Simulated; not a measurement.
# Si6Li2Zr, a composed functional: a self-consistent calculation at fixed positions

Program: an electronic-structure code (development build), plane waves with its own PAW datasets. The cell is a known structure type with other elements put in, at an estimated volume. It was generated, and needn't be a real material.

## Input

Lengths are in Å, energies in eV and positions fractional. Keys for the starting density, mixing and convergence are left out.

```yaml
crystal:
  lattice:
    - [5.454641, 0.0, 0.0]
    - [-2.727321, 4.723862, 0.0]
    - [0.0, 0.0, 5.104142]
  atoms:
    - { symbol: Si, position: [0.333, 0.0, 0.24] }
    - { symbol: Si, position: [0.0, 0.333, 0.24] }
    - { symbol: Si, position: [0.667, 0.667, 0.24] }
    - { symbol: Si, position: [0.0, 0.667, 0.76] }
    - { symbol: Si, position: [0.667, 0.0, 0.76] }
    - { symbol: Si, position: [0.333, 0.333, 0.76] }
    - { symbol: Li, position: [0.3333, 0.6667, 0.5] }
    - { symbol: Li, position: [0.6667, 0.3333, 0.5] }
    - { symbol: Zr, position: [0.0, 0.0, 0.0] }
kpoints:
  mp_grid: { grid: [2, 2, 2], shift: [0, 0, 0] }
magnetization:
  spin_polarized: false
scf:
  occupations: { method: fermi_dirac, width: 0.0255 }
hamiltonian:
  pseudopotentials: { kind: paw }
  xc: { exchange: pbesol, correlation: pbesol, exx: { coeff: 0.151 } }
basis:
  ecutwfc: 420
```

## Result

The hybrid ran on the mesh above. Its free energy and density were then corrected to a 4×4×4 mesh, by adding the change that a PBEsol run showed between the two meshes.

- Free energy: -8278.7554 eV per cell, -919.8617 eV per atom (its zero depends on the PAW datasets)
- Valence electrons: 42
- k-points at the start of the run: 6
- Spin: not polarised

Electrons near each atom are the smooth valence density's integral over a sphere (radii in Å: Si 1.40, Li 1.40, Zr 1.40). The spheres may overlap, only waves up to 11 Å⁻¹ are summed, and the values aren't ionic charges.

| Atom | Electrons |
|---|---|
| Si 1 | 3.43 |
| Si 2 | 3.43 |
| Si 3 | 3.43 |
| Si 4 | 3.43 |
| Si 5 | 3.43 |
| Si 6 | 3.43 |
| Li 7 | 4.02 |
| Li 8 | 4.02 |
| Zr 9 | 11.95 |

Long-wave Fourier components of the smooth valence density, as its integral over the cell times exp(-iG·r), in electrons:

| h k l | d, Å | Re | Im |
|---|---|---|---|
| 0 0 1 | 5.104 | 5.36 | 0.00 |
| 0 1 0 | 4.724 | 6.65 | 0.00 |
| 1 0 0 | 4.724 | 6.65 | 0.00 |
| 1 -1 0 | 4.724 | 6.65 | 0.00 |
| 0 1 1 | 3.467 | 9.33 | 0.00 |
| 0 1 -1 | 3.467 | 9.33 | 0.00 |
| 1 0 1 | 3.467 | 9.33 | 0.00 |
| 1 0 -1 | 3.467 | 9.33 | 0.00 |
| 1 -1 1 | 3.467 | 9.33 | 0.00 |
| 1 -1 -1 | 3.467 | 9.33 | 0.00 |
| 1 1 0 | 2.727 | 6.88 | 0.00 |
| 1 -2 0 | 2.727 | 6.88 | 0.00 |
| 2 -1 0 | 2.727 | 6.88 | 0.00 |
| 0 0 2 | 2.552 | 5.20 | 0.00 |

This state isn't known to be the ground state.
